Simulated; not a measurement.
# Te2Ni6O12, PBE +U: a self-consistent calculation at fixed positions

Program: an electronic-structure code (development build), plane waves with its own PAW datasets. The cell matches entry 2211031 of the Crystallography Open Database, at 0.966 times its volume per atom.

## Input

Lengths are in Å, energies in eV and positions fractional. Keys for the starting density, mixing and convergence are left out.

```yaml
crystal:
  lattice:
    - [2.5249209, -1.45776904, 9.0722587]
    - [-2.5249209, 1.45775915, 4.53612935]
    - [2.5249209, 4.37328735, 0.0]
  atoms:
    - { symbol: Te, position: [0.20847, 0.70857, 0.5] }
    - { symbol: Te, position: [0.70847, 0.70857, 0.0] }
    - { symbol: Ni, position: [0.00655, 0.50665, 0.5], spin: -2.0 }
    - { symbol: Ni, position: [0.50655, 0.50665, 0.0], spin: -2.0 }
    - { symbol: Ni, position: [0.2144, 0.2144, 0.0], spin: -2.0 }
    - { symbol: Ni, position: [0.7144, 0.2144, 0.5], spin: -2.0 }
    - { symbol: Ni, position: [0.01272, 0.01262, 0.0], spin: 2.0 }
    - { symbol: Ni, position: [0.51272, 0.01262, 0.5], spin: 2.0 }
    - { symbol: O, position: [0.26445, 0.3246, 0.64985] }
    - { symbol: O, position: [0.76445, 0.3246, 0.14985] }
    - { symbol: O, position: [0.4696, 0.9143, 0.145] }
    - { symbol: O, position: [0.9696, 0.9143, 0.645] }
    - { symbol: O, position: [0.11945, 0.6146, 0.20515] }
    - { symbol: O, position: [0.61945, 0.6146, 0.70515] }
    - { symbol: O, position: [0.12445, 0.087, 0.31385] }
    - { symbol: O, position: [0.62445, 0.087, 0.81385] }
    - { symbol: O, position: [0.4488, 0.4383, 0.3618] }
    - { symbol: O, position: [0.9488, 0.4383, 0.8618] }
    - { symbol: O, position: [0.26265, 0.8106, 0.82435] }
    - { symbol: O, position: [0.76265, 0.8106, 0.32435] }
kpoints:
  mp_grid: { grid: [3, 4, 4], shift: [0.5, 0.0, 0.0] }
magnetization:
  spin_polarized: true
scf:
  occupations: { method: fermi_dirac, width: 0.0951 }
hamiltonian:
  pseudopotentials: { kind: paw }
  xc: pbe
  hubbard:
    projectors: all-electron-ortho-atomic
    sites: [{ species: Ni, l: d, u_eff: 1.86 }]
basis:
  ecutwfc: 420
```

## Result

- Free energy: -55790.2210 eV per cell, -2789.5110 eV per atom (its zero depends on the PAW datasets)
- Energy extrapolated to zero smearing: -55790.2209 eV per cell
- Valence electrons: 212
- k-points at the start of the run: 26
- Spin: collinear

Electrons near each atom are the smooth valence density's integral over a sphere (radii in Å: Te 1.40, Ni 1.38, O 0.95). The spheres may overlap, only waves up to 11 Å⁻¹ are summed, and the values aren't ionic charges. The spin moments are the program's own, from other spheres that don't overlap.

| Atom | Electrons | Spin moment, μB |
|---|---|---|
| Te 1 | 15.46 | -0.01 |
| Te 2 | 15.46 | -0.01 |
| Ni 3 | 17.78 | -1.55 |
| Ni 4 | 17.78 | -1.55 |
| Ni 5 | 17.63 | -1.59 |
| Ni 6 | 17.63 | -1.59 |
| Ni 7 | 17.95 | 1.52 |
| Ni 8 | 17.95 | 1.52 |
| O 9 | 5.79 | -0.06 |
| O 10 | 5.79 | -0.06 |
| O 11 | 5.79 | -0.06 |
| O 12 | 5.79 | -0.06 |
| O 13 | 5.79 | -0.06 |
| O 14 | 5.79 | -0.06 |
| O 15 | 5.79 | -0.03 |
| O 16 | 5.79 | -0.03 |
| O 17 | 5.79 | -0.03 |
| O 18 | 5.79 | -0.03 |
| O 19 | 5.79 | -0.03 |
| O 20 | 5.79 | -0.03 |

Long-wave Fourier components of the smooth valence density, as its integral over the cell times exp(-iG·r), in electrons:

| h k l | d, Å | Re | Im |
|---|---|---|---|
| 2 1 0 | 4.536 | -0.09 | 2.00 |
| 1 0 1 | 4.164 | 0.30 | -5.50 |
| 0 1 0 | 4.164 | 0.32 | -5.45 |
| 1 0 -1 | 4.164 | 0.30 | -5.50 |
| 1 1 -1 | 3.679 | 11.7 | -37.0 |
| 2 0 0 | 3.679 | 11.7 | -37.0 |
| 1 1 1 | 3.679 | 11.7 | -37.0 |
| 3 1 -1 | 2.685 | 68.9 | 18.8 |
| 3 1 1 | 2.685 | 68.9 | 18.8 |
| 2 2 0 | 2.685 | 68.9 | 18.8 |
| 1 -1 1 | 2.525 | 67.2 | -0.51 |
| 0 0 2 | 2.525 | 67.2 | 0.52 |
| 1 -1 -1 | 2.525 | 67.2 | 0.53 |
| 3 2 -1 | 2.311 | 7.62 | -10.5 |

This state isn't known to be the ground state.
